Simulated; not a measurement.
# Ga8Ni2Gd2, PBE: a self-consistent calculation at fixed positions

Program: an electronic-structure code (development build), plane waves with its own PAW datasets. The cell is a slab in vacuum. It was generated, and needn't be a real material.

## Input

Lengths are in Å, energies in eV and positions fractional. Keys for the starting density, mixing and convergence are left out.

```yaml
crystal:
  lattice:
    - [6.430034, 0.0, 0.0]
    - [0.002046, -7.767581, 0.0]
    - [0.0, 0.0, 11.547791]
  atoms:
    - { symbol: Ga, position: [0.000313, 0.089105, 0.202383] }
    - { symbol: Ga, position: [0.502377, 0.082479, 0.193783] }
    - { symbol: Ga, position: [0.934812, 0.432432, 0.138331] }
    - { symbol: Ga, position: [0.475191, 0.718953, 0.274081] }
    - { symbol: Ga, position: [0.06642, 0.73676, 0.265055] }
    - { symbol: Ga, position: [0.576144, 0.416762, 0.131885] }
    - { symbol: Ni, position: [0.763149, 0.571809, 0.281804] }
    - { symbol: Ni, position: [0.221704, 0.576242, 0.105682] }
    - { symbol: Gd, position: [0.752224, 0.798339, 0.069956] }
    - { symbol: Gd, position: [0.262684, 0.362972, 0.328232] }
    - { symbol: Ga, position: [0.755656, 0.167474, 0.003636] }
    - { symbol: Ga, position: [0.248671, 0.879624, 0.067868] }
kpoints:
  mp_grid: { grid: [3, 3, 1], shift: [0.5, 0.0, 0.0] }
magnetization:
  spin_polarized: false
scf:
  occupations: { method: fermi_dirac }
  lower_state_search: "off"
hamiltonian:
  pseudopotentials: { kind: paw }
  xc: pbe
basis:
  ecutwfc: 420
```

## Result

- Free energy: -60592.0783 eV per cell, -5049.3399 eV per atom (its zero depends on the PAW datasets)
- Energy extrapolated to zero smearing: -60591.1091 eV per cell
- Valence electrons: 176
- k-points at the start of the run: 5
- Spin: not polarised

Electrons near each atom are the smooth valence density's integral over a sphere (radii in Å: Ga 1.40, Ni 1.38, Gd 1.40). The spheres may overlap, only waves up to 11 Å⁻¹ are summed, and the values aren't ionic charges.

| Atom | Electrons |
|---|---|
| Ga 1 | 11.85 |
| Ga 2 | 11.88 |
| Ga 3 | 12.40 |
| Ga 4 | 12.12 |
| Ga 5 | 12.07 |
| Ga 6 | 12.19 |
| Ni 7 | 17.80 |
| Ni 8 | 17.70 |
| Gd 9 | 15.87 |
| Gd 10 | 15.84 |
| Ga 11 | 11.79 |
| Ga 12 | 11.92 |

Long-wave Fourier components of the smooth valence density, as its integral over the cell times exp(-iG·r), in electrons:

| h k l | d, Å | Re | Im |
|---|---|---|---|
| 0 0 1 | 11.548 | 63.7 | -124 |
| 0 1 0 | 7.768 | -25.6 | 17.0 |
| 0 1 1 | 6.445 | 21.6 | 33.8 |
| 0 1 -1 | 6.445 | -7.84 | -20.6 |
| 1 0 0 | 6.430 | 3.38 | 3.96 |
| 0 0 2 | 5.774 | -34.9 | -49.4 |
| 1 0 1 | 5.618 | -0.60 | 10.3 |
| 1 0 -1 | 5.618 | 7.23 | 14.7 |
| 1 1 0 | 4.954 | 1.65 | 5.31 |
| 1 -1 0 | 4.952 | -6.38 | 0.61 |
| 0 1 2 | 4.634 | 25.5 | -7.17 |
| 0 1 -2 | 4.634 | 12.0 | -3.80 |
| 1 1 1 | 4.553 | 12.9 | 14.0 |
| 1 1 -1 | 4.553 | 18.3 | 1.61 |

This state isn't known to be the ground state.
